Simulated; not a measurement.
# Se8Nd6, r2SCAN: a self-consistent calculation at fixed positions

Program: an electronic-structure code (development build), plane waves with its own PAW datasets. The cell is a known structure type with other elements put in, then strained and with its atoms displaced. It was generated, and needn't be a real material.

## Input

Lengths are in Å, energies in eV and positions fractional. Keys for the starting density, mixing and convergence are left out.

```yaml
crystal:
  lattice:
    - [-4.540047, 4.519559, 4.389517]
    - [4.463479, -4.405876, 4.199267]
    - [4.689817, 4.555646, -4.275834]
  atoms:
    - { symbol: Se, position: [0.15488, 0.186678, 0.171654] }
    - { symbol: Se, position: [0.806789, 0.490852, 0.96553] }
    - { symbol: Se, position: [0.504725, 0.004097, 0.358425] }
    - { symbol: Se, position: [0.982888, 0.829602, 0.480036] }
    - { symbol: Se, position: [0.280652, 0.473349, 0.975685] }
    - { symbol: Se, position: [0.640933, 0.666431, 0.682295] }
    - { symbol: Se, position: [0.996775, 0.344211, 0.49743] }
    - { symbol: Se, position: [0.51924, 0.997477, 0.842718] }
    - { symbol: Nd, position: [0.251515, 0.639259, 0.405621] }
    - { symbol: Nd, position: [0.397395, 0.23259, 0.653072] }
    - { symbol: Nd, position: [0.717346, 0.851026, 0.119274] }
    - { symbol: Nd, position: [0.131559, 0.770667, 0.872818] }
    - { symbol: Nd, position: [0.618172, 0.376408, 0.224183] }
    - { symbol: Nd, position: [0.843784, 0.106321, 0.740714] }
kpoints:
  mp_grid: { grid: [3, 3, 3], shift: [0.0, 0.5, 0.0] }
magnetization:
  spin_polarized: false
scf:
  occupations: { method: gaussian, width: 0.0534 }
  lower_state_search: standard
hamiltonian:
  pseudopotentials: { kind: paw }
  xc: r2scan
basis:
  ecutwfc: 500
```

## Result

- Free energy: -87907.2721 eV per cell, -6279.0909 eV per atom (its zero depends on the PAW datasets)
- Energy extrapolated to zero smearing: -87907.1937 eV per cell
- Valence electrons: 212
- k-points at the start of the run: 14
- Spin: not polarised

Electrons near each atom are the smooth valence density's integral over a sphere (radii in Å: Se 1.40, Nd 1.40). The spheres may overlap, only waves up to 11 Å⁻¹ are summed, and the values aren't ionic charges.

| Atom | Electrons |
|---|---|
| Se 1 | 15.09 |
| Se 2 | 15.22 |
| Se 3 | 15.19 |
| Se 4 | 15.20 |
| Se 5 | 15.13 |
| Se 6 | 15.18 |
| Se 7 | 15.13 |
| Se 8 | 15.32 |
| Nd 9 | 11.51 |
| Nd 10 | 11.53 |
| Nd 11 | 11.49 |
| Nd 12 | 11.46 |
| Nd 13 | 11.48 |
| Nd 14 | 11.53 |

Long-wave Fourier components of the smooth valence density, as its integral over the cell times exp(-iG·r), in electrons:

| h k l | d, Å | Re | Im |
|---|---|---|---|
| 0 0 1 | 6.550 | 0.80 | 8.18 |
| 1 -1 0 | 6.336 | -4.00 | 4.89 |
| 1 0 0 | 6.318 | -4.59 | 4.33 |
| 1 0 -1 | 6.317 | 1.04 | 7.60 |
| 0 1 0 | 6.205 | 0.38 | -0.72 |
| 0 1 -1 | 6.155 | -2.86 | -3.67 |
| 1 -1 -1 | 4.574 | 5.51 | 2.70 |
| 1 -1 1 | 4.535 | 5.08 | -4.22 |
| 1 1 -1 | 4.293 | -0.75 | -4.15 |
| 1 0 1 | 3.736 | -21.3 | -3.45 |
| 1 0 -2 | 3.735 | 22.7 | -9.59 |
| 0 1 1 | 3.723 | -22.7 | -4.45 |
| 0 1 -2 | 3.690 | -12.6 | 4.65 |
| 2 -1 -1 | 3.688 | 20.1 | 7.88 |

This state isn't known to be the ground state.
